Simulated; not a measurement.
# Cu4Li4O8, PBE +U: a self-consistent calculation at fixed positions

Program: an electronic-structure code (development build), plane waves with its own PAW datasets. The cell is a known structure type with other elements put in, at an estimated volume. It was generated, and needn't be a real material.

## Input

Lengths are in Å, energies in eV and positions fractional. Keys for the starting density, mixing and convergence are left out.

```yaml
crystal:
  lattice:
    - [2.80327221, 5.75345337, 0.0]
    - [0.0, 5.75345337, 4.56918385]
    - [2.80327221, 0.0, 4.56918385]
  atoms:
    - { symbol: Cu, position: [0.31735, 0.31735, 0.93265] }
    - { symbol: Cu, position: [0.81735, 0.81735, 0.43265] }
    - { symbol: Cu, position: [0.18265, 0.18265, 0.56735] }
    - { symbol: Cu, position: [0.68265, 0.68265, 0.06735] }
    - { symbol: Li, position: [0.063, 0.063, 0.187] }
    - { symbol: Li, position: [0.563, 0.563, 0.687] }
    - { symbol: Li, position: [0.437, 0.437, 0.313] }
    - { symbol: Li, position: [0.937, 0.937, 0.813] }
    - { symbol: O, position: [0.322, 0.822, 0.928] }
    - { symbol: O, position: [0.822, 0.322, 0.428] }
    - { symbol: O, position: [0.178, 0.678, 0.572] }
    - { symbol: O, position: [0.678, 0.178, 0.072] }
    - { symbol: O, position: [0.051, 0.551, 0.199] }
    - { symbol: O, position: [0.551, 0.051, 0.699] }
    - { symbol: O, position: [0.449, 0.949, 0.301] }
    - { symbol: O, position: [0.949, 0.449, 0.801] }
kpoints:
  mp_grid: { grid: [4, 4, 4], shift: [0.0, 0.0, 0.0] }
magnetization:
  spin_polarized: true
scf:
  occupations: { method: fermi_dirac }
hamiltonian:
  pseudopotentials: { kind: paw }
  xc: pbe
  hubbard:
    projectors: all-electron-ortho-atomic
    sites: [{ species: Cu, l: d, u_eff: 1.82 }]
basis:
  ecutwfc: 420
```

## Result

- Free energy: -31853.4547 eV per cell, -1990.8409 eV per atom (its zero depends on the PAW datasets)
- Energy extrapolated to zero smearing: -31853.3280 eV per cell
- Valence electrons: 136
- k-points at the start of the run: 18
- Spin: collinear
- Total spin moment of the cell: about 3.2 μB

Electrons near each atom are the smooth valence density's integral over a sphere (radii in Å: Cu 1.40, Li 1.40, O 0.95). The spheres may overlap, only waves up to 11 Å⁻¹ are summed, and the values aren't ionic charges. The spin moments are the program's own, from other spheres that don't overlap.

| Atom | Electrons | Spin moment, μB |
|---|---|---|
| Cu 1 | 19.32 | 0.41 |
| Cu 2 | 19.32 | 0.41 |
| Cu 3 | 19.32 | 0.41 |
| Cu 4 | 19.32 | 0.41 |
| Li 5 | 3.18 | 0.01 |
| Li 6 | 3.18 | 0.01 |
| Li 7 | 3.18 | 0.01 |
| Li 8 | 3.18 | 0.01 |
| O 9 | 5.63 | 0.09 |
| O 10 | 5.63 | 0.09 |
| O 11 | 5.63 | 0.09 |
| O 12 | 5.63 | 0.09 |
| O 13 | 5.60 | 0.25 |
| O 14 | 5.60 | 0.25 |
| O 15 | 5.60 | 0.25 |
| O 16 | 5.60 | 0.25 |

Long-wave Fourier components of the smooth valence density, as its integral over the cell times exp(-iG·r), in electrons:

| h k l | d, Å | Re | Im |
|---|---|---|---|
| 1 1 0 | 5.753 | -43.0 | 0.00 |
| 1 2 1 | 3.578 | 44.1 | 0.00 |
| 1 0 -1 | 3.578 | -44.1 | 0.00 |
| 2 2 0 | 2.877 | -6.17 | 0.00 |
| 0 1 -1 | 2.520 | -31.8 | 0.00 |
| 2 1 1 | 2.520 | 31.8 | 0.00 |
| 2 1 -1 | 2.434 | 29.0 | 0.00 |
| 2 3 1 | 2.434 | -29.0 | 0.00 |
| 1 1 2 | 2.389 | -28.2 | 0.00 |
| 1 -1 0 | 2.389 | 28.2 | 0.00 |
| 0 2 2 | 2.285 | -84.0 | 0.00 |
| 0 0 2 | 2.207 | 25.5 | 0.00 |
| 0 2 0 | 2.207 | -25.5 | 0.00 |
| 2 0 0 | 2.207 | -25.5 | 0.00 |

This state isn't known to be the ground state.
